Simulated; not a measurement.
# PdCoO2, r2SCAN: a self-consistent calculation at fixed positions

Program: an electronic-structure code (development build), plane waves with its own PAW datasets. The cell matches entry 4515175 of the Crystallography Open Database, at 0.996 times its volume per atom.

## Input

Lengths are in Å, energies in eV and positions fractional. Keys for the starting density, mixing and convergence are left out.

```yaml
crystal:
  lattice:
    - [1.420376, 2.460162, 0.0]
    - [-1.420376, 2.460162, 0.0]
    - [0.0, -1.640108, 5.951103]
  atoms:
    - { symbol: Pd, position: [0.0, 0.0, 0.0] }
    - { symbol: Co, position: [0.5, 0.5, 0.5] }
    - { symbol: O, position: [0.11215, 0.11215, 0.33645] }
    - { symbol: O, position: [0.88785, 0.88785, 0.66355] }
kpoints:
  mp_grid: { grid: [7, 7, 3], shift: [0.5, 0.5, 0.0] }
magnetization:
  spin_polarized: false
scf:
  occupations: { method: fermi_dirac, width: 0.0344 }
  lower_state_search: "off"
hamiltonian:
  pseudopotentials: { kind: paw }
  xc: r2scan
basis:
  ecutwfc: 500
```

## Result

- Free energy: -13253.5491 eV per cell, -3313.3873 eV per atom (its zero depends on the PAW datasets)
- Energy extrapolated to zero smearing: -13253.5481 eV per cell
- Valence electrons: 47
- k-points at the start of the run: 44
- Spin: not polarised

Electrons near each atom are the smooth valence density's integral over a sphere (radii in Å: Pd 1.40, Co 1.39, O 0.95). The spheres may overlap, only waves up to 11 Å⁻¹ are summed, and the values aren't ionic charges.

| Atom | Electrons |
|---|---|
| Pd 1 | 17.41 |
| Co 2 | 17.91 |
| O 3 | 5.77 |
| O 4 | 5.77 |

Long-wave Fourier components of the smooth valence density, as its integral over the cell times exp(-iG·r), in electrons:

| h k l | d, Å | Re | Im |
|---|---|---|---|
| 0 0 1 | 5.951 | -5.29 | 0.00 |
| 0 0 2 | 2.976 | 19.9 | 0.00 |
| 1 1 -1 | 2.437 | 4.12 | 0.00 |
| 0 1 0 | 2.437 | 4.14 | 0.00 |
| 1 0 0 | 2.437 | 4.14 | 0.00 |
| 1 1 0 | 2.372 | 21.3 | 0.00 |
| 0 1 -1 | 2.372 | 21.3 | 0.00 |
| 1 0 -1 | 2.372 | 21.3 | 0.00 |
| 0 1 1 | 2.155 | 12.1 | 0.00 |
| 1 0 1 | 2.155 | 12.1 | 0.00 |
| 1 1 -2 | 2.155 | 12.1 | 0.00 |
| 0 1 -2 | 2.026 | -7.76 | 0.00 |
| 1 0 -2 | 2.026 | -7.76 | 0.00 |
| 1 1 1 | 2.026 | -7.79 | 0.00 |

This state isn't known to be the ground state.
